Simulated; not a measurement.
# BaB2O5CuPd, r2SCAN: a self-consistent calculation at fixed positions

Program: an electronic-structure code (development build), plane waves with its own PAW datasets. The cell is a crystal's, with a point defect. It was generated, and needn't be a real material.

## Input

Lengths are in Å, energies in eV and positions fractional. Keys for the starting density, mixing and convergence are left out.

```yaml
crystal:
  lattice:
    - [3.498446, 4.928666, 0.033223]
    - [3.473588, -4.911077, -0.022318]
    - [0.449989, -0.022774, -4.252352]
  atoms:
    - { symbol: Ba, position: [0.998308, 0.011058, 0.015224] }
    - { symbol: B, position: [0.495543, 0.860013, 0.603224] }
    - { symbol: B, position: [0.136019, 0.521629, 0.387242] }
    - { symbol: O, position: [0.241672, 0.774197, 0.502163] }
    - { symbol: O, position: [0.531123, 0.073314, 0.758572] }
    - { symbol: O, position: [0.914616, 0.456532, 0.231406] }
    - { symbol: O, position: [0.665213, 0.760718, 0.524996] }
    - { symbol: O, position: [0.239391, 0.332931, 0.486802] }
    - { symbol: Cu, position: [0.59858, 0.407505, 0.499691] }
    - { symbol: Pd, position: [0.425354, 0.675973, 0.143023] }
kpoints:
  mp_grid: { grid: [3, 3, 4], shift: [0.0, 0.5, 0.0] }
magnetization:
  spin_polarized: false
scf:
  occupations: { method: fermi_dirac }
  lower_state_search: "off"
hamiltonian:
  pseudopotentials: { kind: paw }
  xc: r2scan
basis:
  ecutwfc: 500
```

## Result

- Free energy: -22740.1597 eV per cell, -2274.0160 eV per atom (its zero depends on the PAW datasets)
- Energy extrapolated to zero smearing: -22740.0823 eV per cell
- Valence electrons: 83
- k-points at the start of the run: 19
- Spin: not polarised

Electrons near each atom are the smooth valence density's integral over a sphere (radii in Å: Ba 1.40, B 1.15, O 0.95, Cu 1.40, Pd 1.40). The spheres may overlap, only waves up to 11 Å⁻¹ are summed, and the values aren't ionic charges.

| Atom | Electrons |
|---|---|
| Ba 1 | 7.26 |
| B 2 | 4.58 |
| B 3 | 4.29 |
| O 4 | 5.85 |
| O 5 | 5.75 |
| O 6 | 5.73 |
| O 7 | 5.86 |
| O 8 | 5.73 |
| Cu 9 | 18.47 |
| Pd 10 | 17.64 |

Long-wave Fourier components of the smooth valence density, as its integral over the cell times exp(-iG·r), in electrons:

| h k l | d, Å | Re | Im |
|---|---|---|---|
| 1 0 0 | 5.685 | -24.8 | -1.09 |
| 0 1 0 | 5.652 | -17.4 | 8.18 |
| 1 -1 0 | 4.920 | 2.53 | 4.81 |
| 0 0 1 | 4.253 | -19.5 | -11.4 |
| 0 1 1 | 3.557 | 23.3 | 24.0 |
| 1 0 1 | 3.541 | 7.49 | -8.08 |
| 1 1 0 | 3.467 | 17.1 | -9.48 |
| 1 0 -1 | 3.284 | 16.2 | -3.47 |
| 0 1 -1 | 3.259 | 6.41 | -6.03 |
| 1 -1 -1 | 3.235 | -13.8 | 16.1 |
| 1 -1 1 | 3.200 | 5.09 | 16.0 |
| 2 -1 0 | 2.972 | 11.9 | 4.01 |
| 1 -2 0 | 2.958 | 16.1 | 9.53 |
| 2 0 0 | 2.842 | 10.5 | -7.95 |

This state isn't known to be the ground state.
